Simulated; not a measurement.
# Sb4Se4I4, PBE: a self-consistent calculation at fixed positions

Program: an electronic-structure code (development build), plane waves with its own PAW datasets. The cell is strained, with displaced atoms. It was generated, and needn't be a real material.

## Input

Lengths are in Å, energies in eV and positions fractional. Keys for the starting density, mixing and convergence are left out.

```yaml
crystal:
  lattice:
    - [8.927306, -0.024858, -0.015677]
    - [-0.011795, 4.211273, 0.01297]
    - [-0.018766, 0.032722, 10.690004]
  atoms:
    - { symbol: Sb, position: [0.119897, 0.250015, 0.128798] }
    - { symbol: Sb, position: [0.384564, 0.747892, 0.627967] }
    - { symbol: Sb, position: [0.619298, 0.238796, 0.370937] }
    - { symbol: Sb, position: [0.886288, 0.747603, 0.869848] }
    - { symbol: Se, position: [0.837477, 0.246729, 0.047315] }
    - { symbol: Se, position: [0.66128, 0.753395, 0.547994] }
    - { symbol: Se, position: [0.333219, 0.240483, 0.453828] }
    - { symbol: Se, position: [0.169363, 0.732595, 0.952232] }
    - { symbol: I, position: [0.514205, 0.250359, 0.823712] }
    - { symbol: I, position: [0.983933, 0.771577, 0.327449] }
    - { symbol: I, position: [0.022497, 0.260948, 0.674615] }
    - { symbol: I, position: [0.48177, 0.75559, 0.174645] }
kpoints:
  mp_grid: { grid: [2, 4, 2], shift: [0.5, 0.5, 0.5] }
magnetization:
  spin_polarized: false
scf:
  occupations: { method: fermi_dirac }
  lower_state_search: "off"
hamiltonian:
  pseudopotentials: { kind: paw }
  xc: pbe
basis:
  ecutwfc: 420
```

## Result

- Free energy: -77869.6396 eV per cell, -6489.1366 eV per atom (its zero depends on the PAW datasets)
- Energy extrapolated to zero smearing: -77869.6394 eV per cell
- Valence electrons: 192
- k-points at the start of the run: 8
- Spin: not polarised

Electrons near each atom are the smooth valence density's integral over a sphere (radii in Å: Sb 1.40, Se 1.40, I 1.40). The spheres may overlap, only waves up to 11 Å⁻¹ are summed, and the values aren't ionic charges.

| Atom | Electrons |
|---|---|
| Sb 1 | 12.83 |
| Sb 2 | 12.86 |
| Sb 3 | 12.82 |
| Sb 4 | 12.82 |
| Se 5 | 14.91 |
| Se 6 | 14.94 |
| Se 7 | 14.91 |
| Se 8 | 14.91 |
| I 9 | 15.05 |
| I 10 | 15.04 |
| I 11 | 15.05 |
| I 12 | 15.04 |

Long-wave Fourier components of the smooth valence density, as its integral over the cell times exp(-iG·r), in electrons:

| h k l | d, Å | Re | Im |
|---|---|---|---|
| 0 0 1 | 10.690 | -0.49 | 0.40 |
| 1 0 0 | 8.927 | -0.32 | -1.79 |
| 1 0 -1 | 6.864 | 27.3 | -0.11 |
| 1 0 1 | 6.840 | 28.5 | -0.59 |
| 0 0 2 | 5.345 | 10.7 | -0.18 |
| 1 0 -2 | 4.593 | 9.75 | -1.22 |
| 1 0 2 | 4.579 | -9.60 | 0.72 |
| 2 0 0 | 4.464 | 30.3 | -0.37 |
| 0 1 0 | 4.211 | 1.63 | -0.12 |
| 2 0 -1 | 4.124 | 7.64 | 0.58 |
| 2 0 1 | 4.114 | -8.75 | 2.32 |
| 0 1 1 | 3.926 | -4.35 | -4.18 |
| 0 1 -1 | 3.910 | -1.13 | 3.79 |
| 1 -1 0 | 3.817 | -0.87 | 2.46 |

This state isn't known to be the ground state.
